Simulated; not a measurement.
# Sn4Sb4P, r2SCAN: a self-consistent calculation at fixed positions

Program: an electronic-structure code (development build), plane waves with its own PAW datasets. The cell is a crystal's, with a point defect. It was generated, and needn't be a real material.

## Input

Lengths are in Å, energies in eV and positions fractional. Keys for the starting density, mixing and convergence are left out.

```yaml
crystal:
  lattice:
    - [6.22085, 0.019897, 0.097072]
    - [0.087214, 6.283142, 0.055288]
    - [0.164592, 0.121705, 6.08164]
  atoms:
    - { symbol: Sn, position: [0.997705, 0.999176, 0.997619] }
    - { symbol: Sn, position: [0.500764, 0.496004, 0.994656] }
    - { symbol: Sn, position: [0.003099, 0.50355, 0.512491] }
    - { symbol: Sn, position: [0.516374, 0.007563, 0.520112] }
    - { symbol: Sb, position: [0.501301, 0.497758, 0.502423] }
    - { symbol: Sb, position: [0.991927, 0.995783, 0.497943] }
    - { symbol: Sb, position: [0.497063, 0.993345, 0.999566] }
    - { symbol: Sb, position: [0.98603, 0.492997, 0.006301] }
    - { symbol: P, position: [0.724957, 0.760586, 0.219797] }
kpoints:
  mp_grid: { grid: [3, 3, 3], shift: [0.5, 0.5, 0.5] }
magnetization:
  spin_polarized: false
scf:
  occupations: { method: fermi_dirac }
  lower_state_search: "off"
hamiltonian:
  pseudopotentials: { kind: paw }
  xc: r2scan
basis:
  ecutwfc: 500
```

## Result

- Free energy: -50907.2125 eV per cell, -5656.3569 eV per atom (its zero depends on the PAW datasets)
- Energy extrapolated to zero smearing: -50907.1504 eV per cell
- Valence electrons: 121
- k-points at the start of the run: 14
- Spin: not polarised

Electrons near each atom are the smooth valence density's integral over a sphere (radii in Å: Sn 1.40, Sb 1.40, P 1.39). The spheres may overlap, only waves up to 11 Å⁻¹ are summed, and the values aren't ionic charges.

| Atom | Electrons |
|---|---|
| Sn 1 | 12.23 |
| Sn 2 | 12.22 |
| Sn 3 | 12.16 |
| Sn 4 | 12.22 |
| Sb 5 | 13.12 |
| Sb 6 | 13.09 |
| Sb 7 | 13.22 |
| Sb 8 | 13.13 |
| P 9 | 4.82 |

Long-wave Fourier components of the smooth valence density, as its integral over the cell times exp(-iG·r), in electrons:

| h k l | d, Å | Re | Im |
|---|---|---|---|
| 0 1 0 | 6.280 | 0.25 | 3.51 |
| 1 0 0 | 6.215 | -0.61 | 6.75 |
| 0 0 1 | 6.077 | 0.82 | -1.23 |
| 1 1 0 | 4.454 | -2.86 | 0.93 |
| 1 0 1 | 4.440 | 2.69 | -0.99 |
| 0 1 1 | 4.431 | 3.14 | 0.72 |
| 1 -1 0 | 4.383 | 2.98 | 0.80 |
| 0 1 -1 | 4.306 | -2.85 | 0.19 |
| 1 0 -1 | 4.256 | -2.98 | 1.02 |
| 1 1 1 | 3.682 | -4.35 | -2.88 |
| 1 -1 1 | 3.572 | -2.46 | -4.18 |
| 1 -1 -1 | 3.538 | -3.35 | 2.56 |
| 1 1 -1 | 3.509 | -3.28 | -5.47 |
| 0 2 0 | 3.140 | 68.5 | 1.93 |

This state isn't known to be the ground state.
